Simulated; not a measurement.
# Cs2KF6Br, r2SCAN: a self-consistent calculation at fixed positions

Program: an electronic-structure code (development build), plane waves with its own PAW datasets. The cell is a known structure type with other elements put in, at an estimated volume. It was generated, and needn't be a real material.

## Input

Lengths are in Å, energies in eV and positions fractional. Keys for the starting density, mixing and convergence are left out.

```yaml
crystal:
  lattice:
    - [0.0, 4.633901, 4.633901]
    - [4.633901, 0.0, 4.633901]
    - [4.633901, 4.633901, 0.0]
  atoms:
    - { symbol: Cs, position: [0.25, 0.25, 0.25] }
    - { symbol: Cs, position: [0.75, 0.75, 0.75] }
    - { symbol: K, position: [0.5, 0.5, 0.5] }
    - { symbol: F, position: [0.78, 0.22, 0.22] }
    - { symbol: F, position: [0.22, 0.78, 0.22] }
    - { symbol: F, position: [0.22, 0.78, 0.78] }
    - { symbol: F, position: [0.78, 0.22, 0.78] }
    - { symbol: F, position: [0.22, 0.22, 0.78] }
    - { symbol: F, position: [0.78, 0.78, 0.22] }
    - { symbol: Br, position: [0.0, 0.0, 0.0] }
kpoints:
  mp_grid: { grid: [4, 4, 4], shift: [0.0, 0.0, 0.0] }
magnetization:
  spin_polarized: false
scf:
  occupations: { method: fermi_dirac }
  lower_state_search: "off"
hamiltonian:
  pseudopotentials: { kind: paw }
  xc: r2scan
basis:
  ecutwfc: 500
```

## Result

- Free energy: -20566.6648 eV per cell, -2056.6665 eV per atom (its zero depends on the PAW datasets)
- Energy extrapolated to zero smearing: -20566.4927 eV per cell
- Valence electrons: 76
- k-points at the start of the run: 8
- Spin: not polarised

Electrons near each atom are the smooth valence density's integral over a sphere (radii in Å: Cs 1.40, K 1.40, F 0.96, Br 1.40). The spheres may overlap, only waves up to 11 Å⁻¹ are summed, and the values aren't ionic charges.

| Atom | Electrons |
|---|---|
| Cs 1 | 6.68 |
| Cs 2 | 6.68 |
| K 3 | 7.88 |
| F 4 | 6.69 |
| F 5 | 6.69 |
| F 6 | 6.69 |
| F 7 | 6.69 |
| F 8 | 6.69 |
| F 9 | 6.69 |
| Br 10 | 6.29 |

Long-wave Fourier components of the smooth valence density, as its integral over the cell times exp(-iG·r), in electrons:

| h k l | d, Å | Re | Im |
|---|---|---|---|
| 0 0 1 | 5.351 | 5.18 | 0.00 |
| 0 1 0 | 5.351 | 5.18 | 0.00 |
| 1 0 0 | 5.351 | 5.18 | 0.00 |
| 1 1 1 | 5.351 | 5.18 | 0.00 |
| 0 1 1 | 4.634 | 14.1 | 0.00 |
| 1 0 1 | 4.634 | 14.1 | 0.00 |
| 1 1 0 | 4.634 | 14.1 | 0.00 |
| 0 1 -1 | 3.277 | 5.54 | 0.00 |
| 1 0 -1 | 3.277 | 5.54 | 0.00 |
| 1 1 2 | 3.277 | 5.54 | 0.00 |
| 1 2 1 | 3.277 | 5.54 | 0.00 |
| 1 -1 0 | 3.277 | 5.54 | 0.00 |
| 2 1 1 | 3.277 | 5.54 | 0.00 |
| 0 1 2 | 2.794 | -4.21 | 0.00 |

This state isn't known to be the ground state.
